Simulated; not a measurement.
# Gd2Na2O6, PBE: a self-consistent calculation at fixed positions

Program: an electronic-structure code (development build), plane waves with its own PAW datasets. The cell is a known structure type with other elements put in, at an estimated volume. It was generated, and needn't be a real material.

## Input

Lengths are in Å, energies in eV and positions fractional. Keys for the starting density, mixing and convergence are left out.

```yaml
crystal:
  lattice:
    - [5.994598, 0.0, 0.0]
    - [0.0, 5.994598, 0.0]
    - [0.0, 0.0, 4.24837395]
  atoms:
    - { symbol: Gd, position: [0.0, 0.0, 0.0] }
    - { symbol: Gd, position: [0.5, 0.5, 0.0] }
    - { symbol: Na, position: [0.0, 0.5, 0.5] }
    - { symbol: Na, position: [0.5, 0.0, 0.5] }
    - { symbol: O, position: [0.0, 0.0, 0.5] }
    - { symbol: O, position: [0.5, 0.5, 0.5] }
    - { symbol: O, position: [0.2741, 0.7741, 0.0] }
    - { symbol: O, position: [0.2259, 0.2741, 0.0] }
    - { symbol: O, position: [0.7259, 0.2259, 0.0] }
    - { symbol: O, position: [0.7741, 0.7259, 0.0] }
kpoints:
  mp_grid: { grid: [3, 3, 4], shift: [0.5, 0.5, 0.0] }
magnetization:
  spin_polarized: true
scf:
  occupations: { method: cold, width: 0.0145 }
hamiltonian:
  pseudopotentials: { kind: paw }
  xc: pbe
basis:
  ecutwfc: 420
```

## Result

- Free energy: -25044.4275 eV per cell, -2504.4428 eV per atom (its zero depends on the PAW datasets)
- Energy extrapolated to zero smearing: -25044.4272 eV per cell
- Valence electrons: 90
- k-points at the start of the run: 9
- Spin: collinear
- Total spin moment of the cell: about 10.0 μB

Electrons near each atom are the smooth valence density's integral over a sphere (radii in Å: Gd 1.40, Na 1.40, O 0.95). The spheres may overlap, only waves up to 11 Å⁻¹ are summed, and the values aren't ionic charges. The spin moments are the program's own, from other spheres that don't overlap.

| Atom | Electrons | Spin moment, μB |
|---|---|---|
| Gd 1 | 16.32 | 6.29 |
| Gd 2 | 16.32 | 6.29 |
| Na 3 | 8.12 | 0.01 |
| Na 4 | 8.12 | 0.01 |
| O 5 | 5.59 | -0.46 |
| O 6 | 5.59 | -0.46 |
| O 7 | 5.57 | -0.49 |
| O 8 | 5.57 | -0.49 |
| O 9 | 5.57 | -0.49 |
| O 10 | 5.57 | -0.49 |

Long-wave Fourier components of the smooth valence density, as its integral over the cell times exp(-iG·r), in electrons:

| h k l | d, Å | Re | Im |
|---|---|---|---|
| 0 0 1 | 4.248 | 22.0 | 0.00 |
| 1 1 0 | 4.239 | 21.5 | 0.00 |
| 1 -1 0 | 4.239 | 21.5 | 0.00 |
| 1 1 1 | 3.001 | 24.7 | 0.00 |
| 1 1 -1 | 3.001 | 24.7 | 0.00 |
| 1 -1 1 | 3.001 | 24.7 | 0.00 |
| 1 -1 -1 | 3.001 | 24.7 | 0.00 |
| 0 2 0 | 2.997 | 25.9 | 0.00 |
| 2 0 0 | 2.997 | 25.9 | 0.00 |
| 1 2 0 | 2.681 | 4.89 | 0.00 |
| 1 -2 0 | 2.681 | -4.89 | 0.00 |
| 2 1 0 | 2.681 | -4.89 | 0.00 |
| 2 -1 0 | 2.681 | 4.89 | 0.00 |
| 0 2 1 | 2.449 | -17.1 | 0.00 |

This state isn't known to be the ground state.
